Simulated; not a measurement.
# NdBi, PBE +U with spin-orbit coupling: a self-consistent calculation at fixed positions

Program: an electronic-structure code (development build), plane waves with its own PAW datasets. The cell matches entry 9008686 of the Crystallography Open Database, at 1.021 times its volume per atom.

## Input

Lengths are in Å, energies in eV and positions fractional. Keys for the starting density, mixing and convergence are left out.

```yaml
crystal:
  lattice:
    - [0.0, 3.234594, 3.234594]
    - [3.234594, 0.0, 3.234594]
    - [3.234594, 3.234594, 0.0]
  atoms:
    - { symbol: Nd, position: [0.0, 0.0, 0.0], spin: 3, spin_axis: [0.70711, 0.70711, 0.0] }
    - { symbol: Bi, position: [0.5, 0.5, 0.5] }
kpoints:
  mp_grid: { grid: [5, 5, 5], shift: [0.0, 0.0, 0.0] }
magnetization:
  noncollinear: true
  spin_orbit: true
scf:
  occupations: { method: fermi_dirac, width: 0.0157 }
hamiltonian:
  pseudopotentials: { kind: paw_fr }
  xc: pbe
  hubbard:
    projectors: all-electron-ortho-atomic
    sites: [{ species: Nd, l: f, u_eff: 5.11 }]
basis:
  ecutwfc: 420
```

## Result

- Free energy: -19777.7253 eV per cell, -9888.8626 eV per atom (its zero depends on the PAW datasets)
- Energy extrapolated to zero smearing: -19777.7248 eV per cell
- Valence electrons: 29
- k-points at the start of the run: 27
- Spin: spinor wavefunctions
- Total spin moment of the cell: about (2.0, 2.0, 0.0) μB

Electrons near each atom are the smooth valence density's integral over a sphere (radii in Å: Nd 1.40, Bi 1.40). The spheres may overlap, only waves up to 11 Å⁻¹ are summed, and the values aren't ionic charges. The spin moments are the program's own, under a smooth weight round each atom that overlaps its neighbours', so an atom can show some of a neighbour's spin and they needn't add up to the total.

| Atom | Electrons | Spin moment (x, y, z), μB |
|---|---|---|
| Nd 1 | 11.41 | 1.90, 1.90, 0.00 |
| Bi 2 | 13.09 | -0.02, -0.02, 0.00 |

Eigenvalues of the Hubbard occupation matrices (spin and orbital together):

- Nd 1 4f: 0.00 0.00 0.00 0.01 0.01 0.01 0.01 0.01 0.01 0.01 0.02 0.99 0.99 0.99

Long-wave Fourier components of the smooth valence density, as its integral over the cell times exp(-iG·r), in electrons:

| h k l | d, Å | Re | Im |
|---|---|---|---|
| 0 1 0 | 3.735 | -1.62 | 0.00 |
| 1 0 0 | 3.735 | -1.62 | 0.00 |
| 0 0 1 | 3.735 | -1.62 | 0.00 |
| 1 1 1 | 3.735 | -1.62 | 0.00 |
| 1 1 0 | 3.235 | 15.6 | 0.00 |
| 0 1 1 | 3.235 | 15.6 | 0.00 |
| 1 0 1 | 3.235 | 15.6 | 0.00 |
| 1 -1 0 | 2.287 | 9.72 | 0.00 |
| 0 1 -1 | 2.287 | 9.72 | 0.00 |
| 1 0 -1 | 2.287 | 9.72 | 0.00 |
| 1 2 1 | 2.287 | 9.72 | 0.00 |
| 2 1 1 | 2.287 | 9.72 | 0.00 |
| 1 1 2 | 2.287 | 9.73 | 0.00 |
| 0 2 1 | 1.950 | -1.10 | 0.00 |

A later search on this cell and these settings reached a state 6.2 meV per atom lower, so the state above isn't the ground state. An open f shell has many self-consistent states, and a run often ends in a higher one.
